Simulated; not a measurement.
# Pt2Y, r2SCAN: a self-consistent calculation at fixed positions

Program: an electronic-structure code (development build), plane waves with its own PAW datasets. The cell is a known structure type with other elements put in, at an estimated volume. It was generated, and needn't be a real material.

## Input

Lengths are in Å, energies in eV and positions fractional. Keys for the starting density, mixing and convergence are left out.

```yaml
crystal:
  lattice:
    - [0.0, 4.053244, 0.0]
    - [4.053244, 0.0, 0.0]
    - [2.026622, 2.026622, -4.925296]
  atoms:
    - { symbol: Pt, position: [0.75, 0.25, 0.5] }
    - { symbol: Pt, position: [0.25, 0.75, 0.5] }
    - { symbol: "Y", position: [0.0, 0.0, 0.0] }
kpoints:
  mp_grid: { grid: [5, 5, 4], shift: [0.0, 0.0, 0.0] }
magnetization:
  spin_polarized: false
scf:
  occupations: { method: tetrahedron }
  lower_state_search: "off"
hamiltonian:
  pseudopotentials: { kind: paw }
  xc: r2scan
basis:
  ecutwfc: 500
```

## Result

- Free energy: -28934.8958 eV per cell, -9644.9653 eV per atom (its zero depends on the PAW datasets)
- Valence electrons: 47
- k-points at the start of the run: 33
- Spin: not polarised

Electrons near each atom are the smooth valence density's integral over a sphere (radii in Å: Pt 1.40, Y 1.40). The spheres may overlap, only waves up to 11 Å⁻¹ are summed, and the values aren't ionic charges.

| Atom | Electrons |
|---|---|
| Pt 1 | 16.83 |
| Pt 2 | 16.83 |
| Y 3 | 8.62 |

Long-wave Fourier components of the smooth valence density, as the integral over the cell of the density times exp(-iG·r), in electrons:

| h k l | d, Å | Re | Im |
|---|---|---|---|
| 0 0 1 | 4.925 | -22.0 | 0.00 |
| 0 1 0 | 3.748 | 6.40 | 0.00 |
| 0 1 1 | 3.748 | 6.40 | 0.00 |
| 1 0 0 | 3.748 | 6.40 | 0.00 |
| 1 0 1 | 3.748 | 6.40 | 0.00 |
| 1 1 1 | 2.866 | -15.7 | 0.00 |
| 1 -1 0 | 2.866 | -15.7 | 0.00 |
| 0 1 2 | 2.551 | 4.18 | 0.00 |
| 0 1 -1 | 2.551 | 4.18 | 0.00 |
| 1 0 2 | 2.551 | 4.18 | 0.00 |
| 1 0 -1 | 2.551 | 4.18 | 0.00 |
| 1 1 0 | 2.477 | 21.7 | 0.00 |
| 1 1 2 | 2.477 | 21.7 | 0.00 |
| 1 -1 1 | 2.477 | 21.7 | 0.00 |

This state isn't known to be the ground state.
